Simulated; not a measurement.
# Ir3Se4, PBE with spin-orbit coupling: a self-consistent calculation at fixed positions

Program: an electronic-structure code (development build), plane waves with its own PAW datasets. The cell is a known structure type with other elements put in, at an estimated volume. It was generated, and needn't be a real material.

## Input

Lengths are in Å, energies in eV and positions fractional. Keys for the starting density, mixing and convergence are left out.

```yaml
crystal:
  lattice:
    - [0.0, 3.677124, 0.0]
    - [6.26518, 0.0, 0.0]
    - [-3.127975, 1.838562, -5.28846]
  atoms:
    - { symbol: Ir, position: [0.0, 0.0, 0.0], spin: 1, spin_axis: [-0.48772, 0.28667, -0.82459] }
    - { symbol: Ir, position: [0.25, 0.75, 0.5], spin: 1, spin_axis: [-0.48772, 0.28667, -0.82459] }
    - { symbol: Ir, position: [0.75, 0.25, 0.5], spin: 1, spin_axis: [-0.48772, 0.28667, -0.82459] }
    - { symbol: Se, position: [0.125, 0.20833, 0.75] }
    - { symbol: Se, position: [0.875, 0.79167, 0.25] }
    - { symbol: Se, position: [0.625, 0.70833, 0.75] }
    - { symbol: Se, position: [0.375, 0.29167, 0.25] }
kpoints:
  mp_grid: { grid: [5, 4, 4], shift: [0.5, 0.0, 0.0] }
magnetization:
  noncollinear: true
  spin_orbit: true
scf:
  occupations: { method: fermi_dirac }
hamiltonian:
  pseudopotentials: { kind: paw_fr }
  xc: pbe
basis:
  ecutwfc: 420
```

## Result

- Free energy: -57777.8151 eV per cell, -8253.9736 eV per atom (its zero depends on the PAW datasets)
- Energy extrapolated to zero smearing: -57777.7609 eV per cell
- Valence electrons: 115
- k-points at the start of the run: 42
- Spin: spinor wavefunctions, with every site's spin moment under 0.01 μB

Electrons near each atom are the smooth valence density's integral over a sphere (radii in Å: Ir 1.40, Se 1.40). The spheres may overlap, only waves up to 11 Å⁻¹ are summed, and the values aren't ionic charges.

| Atom | Electrons |
|---|---|
| Ir 1 | 16.36 |
| Ir 2 | 16.29 |
| Ir 3 | 16.29 |
| Se 4 | 15.32 |
| Se 5 | 15.32 |
| Se 6 | 15.46 |
| Se 7 | 15.46 |

Long-wave Fourier components of the smooth valence density, as its integral over the cell times exp(-iG·r), in electrons:

| h k l | d, Å | Re | Im |
|---|---|---|---|
| 0 1 0 | 5.393 | 14.2 | 0.00 |
| 0 1 -1 | 5.388 | 14.1 | 0.00 |
| 0 0 1 | 5.288 | -14.1 | 0.00 |
| 1 0 0 | 3.473 | 11.3 | 0.00 |
| 1 0 1 | 3.473 | 11.3 | 0.00 |
| 1 1 0 | 3.171 | 8.99 | 0.00 |
| 1 -1 1 | 3.171 | 8.99 | 0.00 |
| 0 2 -1 | 3.133 | 8.83 | 0.00 |
| 0 1 1 | 3.074 | 10.2 | 0.00 |
| 0 1 -2 | 3.071 | 10.2 | 0.00 |
| 1 1 1 | 2.720 | 26.2 | 0.00 |
| 1 -1 0 | 2.720 | 26.2 | 0.00 |
| 1 1 -1 | 2.719 | -44.1 | 0.00 |
| 1 -1 2 | 2.719 | -44.1 | 0.00 |

This state isn't known to be the ground state.
